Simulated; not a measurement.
# LiBa2OsO6, a composed functional: a self-consistent calculation at fixed positions

Program: an electronic-structure code (development build), plane waves with its own PAW datasets. The cell is strained, with displaced atoms. It was generated, and needn't be a real material.

## Input

Lengths are in Å, energies in eV and positions fractional. Keys for the starting density, mixing and convergence are left out.

```yaml
crystal:
  lattice:
    - [0.051993, 4.131818, 4.111218]
    - [4.110602, 0.056836, 4.106375]
    - [4.120316, 4.136689, 0.047122]
  atoms:
    - { symbol: Li, position: [0.508949, 0.500799, 0.493632] }
    - { symbol: Ba, position: [0.232111, 0.251814, 0.256375] }
    - { symbol: Ba, position: [0.742006, 0.763008, 0.752749] }
    - { symbol: Os, position: [0.008508, 0.998475, 0.999857] }
    - { symbol: O, position: [0.767704, 0.221438, 0.237897] }
    - { symbol: O, position: [0.22838, 0.774541, 0.236783] }
    - { symbol: O, position: [0.227479, 0.783056, 0.765783] }
    - { symbol: O, position: [0.777894, 0.224425, 0.766495] }
    - { symbol: O, position: [0.231712, 0.236814, 0.768015] }
    - { symbol: O, position: [0.76377, 0.756914, 0.237112] }
kpoints:
  mp_grid: { grid: [4, 4, 4], shift: [0.5, 0.5, 0.5] }
magnetization:
  spin_polarized: false
scf:
  occupations: { method: fermi_dirac, width: 0.0829 }
  lower_state_search: "off"
hamiltonian:
  pseudopotentials: { kind: paw }
  xc:
    exchange: { pbe: { weight: 1.0, kappa: 1.162, mu: 0.202 } }
    correlation: pbesol
basis:
  ecutwfc: 420
```

## Result

- Free energy: -26897.0476 eV per cell, -2689.7048 eV per atom (its zero depends on the PAW datasets)
- Energy extrapolated to zero smearing: -26896.9887 eV per cell
- Valence electrons: 75
- k-points at the start of the run: 32
- Spin: not polarised

Electrons near each atom are the smooth valence density's integral over a sphere (radii in Å: Li 1.40, Ba 1.40, Os 1.40, O 0.95). The spheres may overlap, only waves up to 11 Å⁻¹ are summed, and the values aren't ionic charges.

| Atom | Electrons |
|---|---|
| Li 1 | 2.95 |
| Ba 2 | 7.39 |
| Ba 3 | 7.38 |
| Os 4 | 16.10 |
| O 5 | 5.70 |
| O 6 | 5.70 |
| O 7 | 5.73 |
| O 8 | 5.69 |
| O 9 | 5.70 |
| O 10 | 5.65 |

Long-wave Fourier components of the smooth valence density, as its integral over the cell times exp(-iG·r), in electrons:

| h k l | d, Å | Re | Im |
|---|---|---|---|
| 1 1 1 | 4.787 | 12.6 | -0.47 |
| 0 0 1 | 4.714 | 12.6 | -0.15 |
| 1 0 0 | 4.706 | 14.3 | -0.41 |
| 0 1 0 | 4.699 | 14.7 | 0.10 |
| 1 0 1 | 4.105 | 13.4 | -0.87 |
| 0 1 1 | 4.089 | 13.5 | 1.23 |
| 1 1 0 | 4.085 | 13.1 | -1.51 |
| 1 1 2 | 2.919 | 8.44 | 0.06 |
| 2 1 1 | 2.914 | 8.28 | -0.24 |
| 1 2 1 | 2.905 | 8.49 | -0.93 |
| 0 1 -1 | 2.878 | 8.11 | -0.58 |
| 1 -1 0 | 2.876 | 8.58 | 0.08 |
| 1 0 -1 | 2.875 | 8.07 | -0.52 |
| 2 1 2 | 2.495 | 4.60 | -0.47 |

This state isn't known to be the ground state.
